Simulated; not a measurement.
# Cd2Cl6, a composed functional: a self-consistent calculation at fixed positions

Program: an electronic-structure code (development build), plane waves with its own PAW datasets. The cell is a known structure type with other elements put in, at an estimated volume. It was generated, and needn't be a real material.

## Input

Lengths are in Å, energies in eV and positions fractional. Keys for the starting density, mixing and convergence are left out.

```yaml
crystal:
  lattice:
    - [3.676575, 6.368014, 0.0]
    - [-3.676575, 6.368014, 0.0]
    - [0.0, 0.0, 4.172998]
  atoms:
    - { symbol: Cd, position: [0.3333, 0.3334, 0.25] }
    - { symbol: Cd, position: [0.6666, 0.6667, 0.75] }
    - { symbol: Cl, position: [0.3882, 0.9136, 0.25] }
    - { symbol: Cl, position: [0.0864, 0.3018, 0.75] }
    - { symbol: Cl, position: [0.6982, 0.3882, 0.25] }
    - { symbol: Cl, position: [0.6118, 0.0864, 0.75] }
    - { symbol: Cl, position: [0.9136, 0.6982, 0.25] }
    - { symbol: Cl, position: [0.3018, 0.6118, 0.75] }
kpoints:
  mp_grid: { grid: [3, 3, 4], shift: [0.0, 0.0, 0.0] }
magnetization:
  spin_polarized: false
scf:
  occupations: { method: fermi_dirac }
  lower_state_search: "off"
hamiltonian:
  pseudopotentials: { kind: paw }
  xc: { exchange: rpbe, correlation: lyp }
basis:
  ecutwfc: 420
```

## Result

- Free energy: -23029.5934 eV per cell, -2878.6992 eV per atom (its zero depends on the PAW datasets)
- Energy extrapolated to zero smearing: -23029.3864 eV per cell
- Valence electrons: 82
- k-points at the start of the run: 15
- Spin: not polarised

Electrons near each atom are the smooth valence density's integral over a sphere (radii in Å: Cd 1.40, Cl 1.28). The spheres may overlap, only waves up to 11 Å⁻¹ are summed, and the values aren't ionic charges.

| Atom | Electrons |
|---|---|
| Cd 1 | 18.40 |
| Cd 2 | 18.40 |
| Cl 3 | 6.10 |
| Cl 4 | 6.10 |
| Cl 5 | 6.10 |
| Cl 6 | 6.10 |
| Cl 7 | 6.10 |
| Cl 8 | 6.10 |

Long-wave Fourier components of the smooth valence density, as its integral over the cell times exp(-iG·r), in electrons:

| h k l | d, Å | Re | Im |
|---|---|---|---|
| 0 1 0 | 6.368 | -20.5 | 0.01 |
| 1 0 0 | 6.368 | -20.5 | -0.01 |
| 1 1 0 | 6.368 | -20.5 | 0.00 |
| 1 -1 0 | 3.677 | 20.0 | 0.02 |
| 1 2 0 | 3.677 | 20.0 | -0.01 |
| 2 1 0 | 3.677 | 20.0 | 0.01 |
| 0 1 1 | 3.490 | -18.4 | 0.01 |
| 0 1 -1 | 3.490 | 18.4 | -0.01 |
| 1 0 1 | 3.490 | -18.4 | -0.01 |
| 1 0 -1 | 3.490 | 18.4 | 0.01 |
| 1 1 1 | 3.490 | 18.4 | 0.00 |
| 1 1 -1 | 3.490 | -18.4 | 0.00 |
| 0 2 0 | 3.184 | -15.0 | 0.01 |
| 2 0 0 | 3.184 | -15.0 | -0.01 |

This state isn't known to be the ground state.
